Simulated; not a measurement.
# NdO4, r2SCAN: a self-consistent calculation at fixed positions

Program: an electronic-structure code (development build), plane waves with its own PAW datasets. The system is an isolated atom, molecule or cluster in a periodic box.

## Input

Lengths are in Å, energies in eV and positions fractional. Keys for the starting density, mixing and convergence are left out.

```yaml
crystal:
  lattice:
    - [10.181568, 0.0, 0.0]
    - [0.0, 10.181568, 0.0]
    - [0.0, 0.0, 10.181568]
  atoms:
    - { symbol: Nd, position: [0.5, 0.5, 0.5], spin: 3 }
    - { symbol: O, position: [0.635274426, 0.635274426, 0.635274426] }
    - { symbol: O, position: [0.635274426, 0.364725574, 0.364725574] }
    - { symbol: O, position: [0.364725574, 0.635274426, 0.364725574] }
    - { symbol: O, position: [0.364725574, 0.364725574, 0.635274426] }
kpoints:
  mp_grid: { grid: [1, 1, 1], shift: [0.0, 0.0, 0.0] }
magnetization:
  spin_polarized: true
scf:
  occupations: { method: fermi_dirac, width: 0.0732 }
hamiltonian:
  pseudopotentials: { kind: paw }
  xc: r2scan
basis:
  ecutwfc: 500
```

## Result

- Free energy: -9608.3865 eV per cell, -1921.6773 eV per atom (its zero depends on the PAW datasets)
- Energy extrapolated to zero smearing: -9608.3447 eV per cell
- Valence electrons: 38
- k-points at the start of the run: 1 (the crystal's symmetry wasn't imposed)
- Spin: collinear
- Total spin moment of the cell: about -2.0 μB

Electrons near each atom are the smooth valence density's integral over a sphere (radii in Å: Nd 1.40, O 0.95). The spheres may overlap, only waves up to 11 Å⁻¹ are summed, and the values aren't ionic charges. The spin moments are the program's own, from other spheres that don't overlap.

| Atom | Electrons | Spin moment, μB |
|---|---|---|
| Nd 1 | 11.41 | 2.92 |
| O 2 | 5.27 | -1.19 |
| O 3 | 5.27 | -1.19 |
| O 4 | 5.28 | -1.13 |
| O 5 | 5.27 | -1.18 |

Long-wave Fourier components of the smooth valence density, as its integral over the cell times exp(-iG·r), in electrons:

| h k l | d, Å | Re | Im |
|---|---|---|---|
| 0 0 1 | 10.182 | -28.0 | -0.03 |
| 0 1 0 | 10.182 | -28.0 | 0.02 |
| 1 0 0 | 10.182 | -28.0 | -0.05 |
| 0 1 1 | 7.199 | 21.4 | 0.00 |
| 0 1 -1 | 7.199 | 21.5 | -0.01 |
| 1 0 1 | 7.199 | 21.5 | 0.00 |
| 1 0 -1 | 7.199 | 21.5 | 0.00 |
| 1 1 0 | 7.199 | 21.5 | -0.01 |
| 1 -1 0 | 7.199 | 21.5 | 0.00 |
| 1 1 1 | 5.878 | -17.1 | -9.70 |
| 1 1 -1 | 5.878 | -17.2 | 9.79 |
| 1 -1 1 | 5.878 | -17.2 | 9.86 |
| 1 -1 -1 | 5.878 | -17.1 | -9.73 |
| 0 0 2 | 5.091 | 7.12 | 0.08 |

This state isn't known to be the ground state.
